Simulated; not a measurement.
# K4P4Na2In, r2SCAN: a self-consistent calculation at fixed positions

Program: an electronic-structure code (development build), plane waves with its own PAW datasets. The cell is a crystal's, with a point defect. It was generated, and needn't be a real material.

## Input

Lengths are in Å, energies in eV and positions fractional. Keys for the starting density, mixing and convergence are left out.

```yaml
crystal:
  lattice:
    - [-0.045009, 0.090178, 6.667486]
    - [6.850825, 0.009568, -0.045155]
    - [3.458635, 7.651537, -3.254975]
  atoms:
    - { symbol: K, position: [0.841118, 0.38508, 0.675162] }
    - { symbol: K, position: [0.156116, 0.618435, 0.3633] }
    - { symbol: K, position: [0.686483, 0.020354, 0.377416] }
    - { symbol: K, position: [0.31368, 0.013369, 0.645052] }
    - { symbol: P, position: [0.540267, 0.667141, 0.183546] }
    - { symbol: P, position: [0.375586, 0.4257, 0.743538] }
    - { symbol: P, position: [0.9229, 0.827223, 0.778141] }
    - { symbol: P, position: [0.07848, 0.142724, 0.163833] }
    - { symbol: Na, position: [0.254175, 0.006634, 0.961913] }
    - { symbol: Na, position: [0.761635, 0.021298, 0.992083] }
    - { symbol: In, position: [0.727422, 0.468973, 0.992676] }
kpoints:
  mp_grid: { grid: [3, 3, 3], shift: [0.0, 0.0, 0.5] }
magnetization:
  spin_polarized: false
scf:
  occupations: { method: gaussian, width: 0.035 }
  lower_state_search: "off"
hamiltonian:
  pseudopotentials: { kind: paw }
  xc: r2scan
basis:
  ecutwfc: 500
```

## Result

- Free energy: -17796.0431 eV per cell, -1617.8221 eV per atom (its zero depends on the PAW datasets)
- Energy extrapolated to zero smearing: -17796.0391 eV per cell
- Valence electrons: 87
- k-points at the start of the run: 14
- Spin: not polarised

Electrons near each atom are the smooth valence density's integral over a sphere (radii in Å: K 1.40, P 1.39, Na 1.40, In 1.40). The spheres may overlap, only waves up to 11 Å⁻¹ are summed, and the values aren't ionic charges.

| Atom | Electrons |
|---|---|
| K 1 | 7.84 |
| K 2 | 7.85 |
| K 3 | 7.83 |
| K 4 | 7.83 |
| P 5 | 4.08 |
| P 6 | 4.22 |
| P 7 | 4.12 |
| P 8 | 4.19 |
| Na 9 | 8.39 |
| Na 10 | 8.40 |
| In 11 | 11.26 |

Long-wave Fourier components of the smooth valence density, as its integral over the cell times exp(-iG·r), in electrons:

| h k l | d, Å | Re | Im |
|---|---|---|---|
| 0 0 1 | 7.690 | 13.7 | 5.73 |
| 0 1 1 | 6.265 | 9.36 | -3.56 |
| 0 1 0 | 6.250 | 7.74 | -2.87 |
| 1 0 0 | 6.176 | 1.59 | 9.08 |
| 1 0 -1 | 6.057 | -2.04 | 10.2 |
| 1 -1 -1 | 4.809 | -5.19 | -10.0 |
| 1 1 0 | 4.745 | 4.24 | -9.02 |
| 1 0 1 | 4.117 | 0.41 | 10.6 |
| 0 1 2 | 4.111 | 0.36 | 0.01 |
| 1 -1 0 | 4.109 | -7.70 | -7.54 |
| 0 1 -1 | 4.098 | -3.07 | -2.81 |
| 1 1 1 | 4.077 | 16.1 | -14.4 |
| 1 -1 -2 | 4.047 | 3.33 | -1.56 |
| 1 0 -2 | 4.012 | -1.20 | 8.71 |

This state isn't known to be the ground state.
